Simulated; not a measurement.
# Tl2Nb, PBE: a self-consistent calculation at fixed positions

Program: an electronic-structure code (development build), plane waves with its own PAW datasets. The cell is a known structure type with other elements put in, then strained and with its atoms displaced. It was generated, and needn't be a real material.

## Input

Lengths are in Å, energies in eV and positions fractional. Keys for the starting density, mixing and convergence are left out.

```yaml
crystal:
  lattice:
    - [2.528715, 4.394994, -3.5e-05]
    - [-2.537883, 4.400287, -0.001512]
    - [0.000955, -0.000577, 3.273577]
  atoms:
    - { symbol: Tl, position: [0.323126, 0.349613, 0.505312] }
    - { symbol: Tl, position: [0.672638, 0.659215, 0.493793] }
    - { symbol: Nb, position: [0.003907, 0.992213, 0.005679] }
kpoints:
  mp_grid: { grid: [4, 4, 6], shift: [0.5, 0.0, 0.5] }
magnetization:
  spin_polarized: false
scf:
  occupations: { method: fermi_dirac }
  lower_state_search: "off"
hamiltonian:
  pseudopotentials: { kind: paw }
  xc: pbe
basis:
  ecutwfc: 420
```

## Result

- Free energy: -27438.1556 eV per cell, -9146.0519 eV per atom (its zero depends on the PAW datasets)
- Energy extrapolated to zero smearing: -27438.0936 eV per cell
- Valence electrons: 39
- k-points at the start of the run: 48
- Spin: not polarised

Electrons near each atom are the smooth valence density's integral over a sphere (radii in Å: Tl 1.40, Nb 1.40). The spheres may overlap, only waves up to 11 Å⁻¹ are summed, and the values aren't ionic charges.

| Atom | Electrons |
|---|---|
| Tl 1 | 11.37 |
| Tl 2 | 11.37 |
| Nb 3 | 10.99 |

Long-wave Fourier components of the smooth valence density, as its integral over the cell times exp(-iG·r), in electrons:

| h k l | d, Å | Re | Im |
|---|---|---|---|
| 1 1 0 | 4.398 | 0.27 | 0.36 |
| 0 1 0 | 4.394 | -1.32 | 0.76 |
| 1 0 0 | 4.386 | 0.72 | -0.34 |
| 0 0 1 | 3.274 | -7.81 | -0.31 |
| 1 1 -1 | 2.626 | 11.6 | 0.24 |
| 0 1 -1 | 2.626 | 11.9 | 0.30 |
| 1 1 1 | 2.626 | 10.9 | -0.12 |
| 0 1 1 | 2.624 | 12.6 | -0.09 |
| 1 0 1 | 2.624 | 11.4 | -0.25 |
| 1 0 -1 | 2.623 | 10.6 | 0.11 |
| 1 2 0 | 2.540 | 16.6 | -0.06 |
| 2 1 0 | 2.535 | 16.7 | -0.01 |
| 1 -1 0 | 2.533 | 16.5 | 0.05 |
| 2 2 0 | 2.199 | -0.37 | 0.36 |

This state isn't known to be the ground state.
